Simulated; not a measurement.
# Ga2B2Sr, a composed functional: a self-consistent calculation at fixed positions

Program: an electronic-structure code (development build), plane waves with its own PAW datasets. The cell is a known structure type with other elements put in, at an estimated volume. It was generated, and needn't be a real material.

## Input

Lengths are in Å, energies in eV and positions fractional. Keys for the starting density, mixing and convergence are left out.

```yaml
crystal:
  lattice:
    - [2.21762, 3.841028, 0.0]
    - [-2.21762, 3.841028, 0.0]
    - [0.0, 0.0, 4.743967]
  atoms:
    - { symbol: Ga, position: [0.3333, 0.3334, 0.4656] }
    - { symbol: Ga, position: [0.6667, 0.6666, 0.5344] }
    - { symbol: B, position: [0.3333, 0.3334, 0.1067] }
    - { symbol: B, position: [0.6667, 0.6666, 0.8933] }
    - { symbol: Sr, position: [0.0, 0.0, 0.0] }
kpoints:
  mp_grid: { grid: [3, 3, 3], shift: [0, 0, 0] }
magnetization:
  spin_polarized: false
scf:
  occupations: { method: fermi_dirac, width: 0.0143 }
hamiltonian:
  pseudopotentials: { kind: paw }
  xc:
    exchange: pbe
    correlation: pbe
    exx: { coeff: 0.467, omega: 0.287 }
basis:
  ecutwfc: 420
```

## Result

The hybrid ran on the mesh above. Its free energy and density were then corrected to a 5×5×4 mesh, by adding the change that a PBE run showed between the two meshes.

- Free energy: -11421.0743 eV per cell, -2284.2149 eV per atom (its zero depends on the PAW datasets)
- Valence electrons: 42
- k-points at the start of the run: 10
- Spin: not polarised

Electrons near each atom are the smooth valence density's integral over a sphere (radii in Å: Ga 1.40, B 1.15, Sr 1.40). The spheres may overlap, only waves up to 11 Å⁻¹ are summed, and the values aren't ionic charges.

| Atom | Electrons |
|---|---|
| Ga 1 | 12.60 |
| Ga 2 | 12.60 |
| B 3 | 2.82 |
| B 4 | 2.82 |
| Sr 5 | 8.26 |

Long-wave Fourier components of the smooth valence density, as its integral over the cell times exp(-iG·r), in electrons:

| h k l | d, Å | Re | Im |
|---|---|---|---|
| 0 0 1 | 4.744 | -10.9 | 0.00 |
| 0 1 0 | 3.841 | -6.18 | 0.00 |
| 1 0 0 | 3.841 | -6.17 | 0.00 |
| 1 1 0 | 3.841 | -6.17 | 0.00 |
| 0 1 1 | 2.985 | 7.48 | 0.00 |
| 0 1 -1 | 2.985 | 17.3 | 0.00 |
| 1 0 1 | 2.985 | 7.46 | 0.00 |
| 1 0 -1 | 2.985 | 17.3 | 0.00 |
| 1 1 1 | 2.985 | 17.3 | 0.00 |
| 1 1 -1 | 2.985 | 7.46 | 0.00 |
| 0 0 2 | 2.372 | 17.7 | 0.00 |
| 1 2 0 | 2.218 | 19.1 | 0.00 |
| 1 -1 0 | 2.218 | 19.1 | 0.00 |
| 2 1 0 | 2.218 | 19.1 | 0.00 |

This state isn't known to be the ground state.
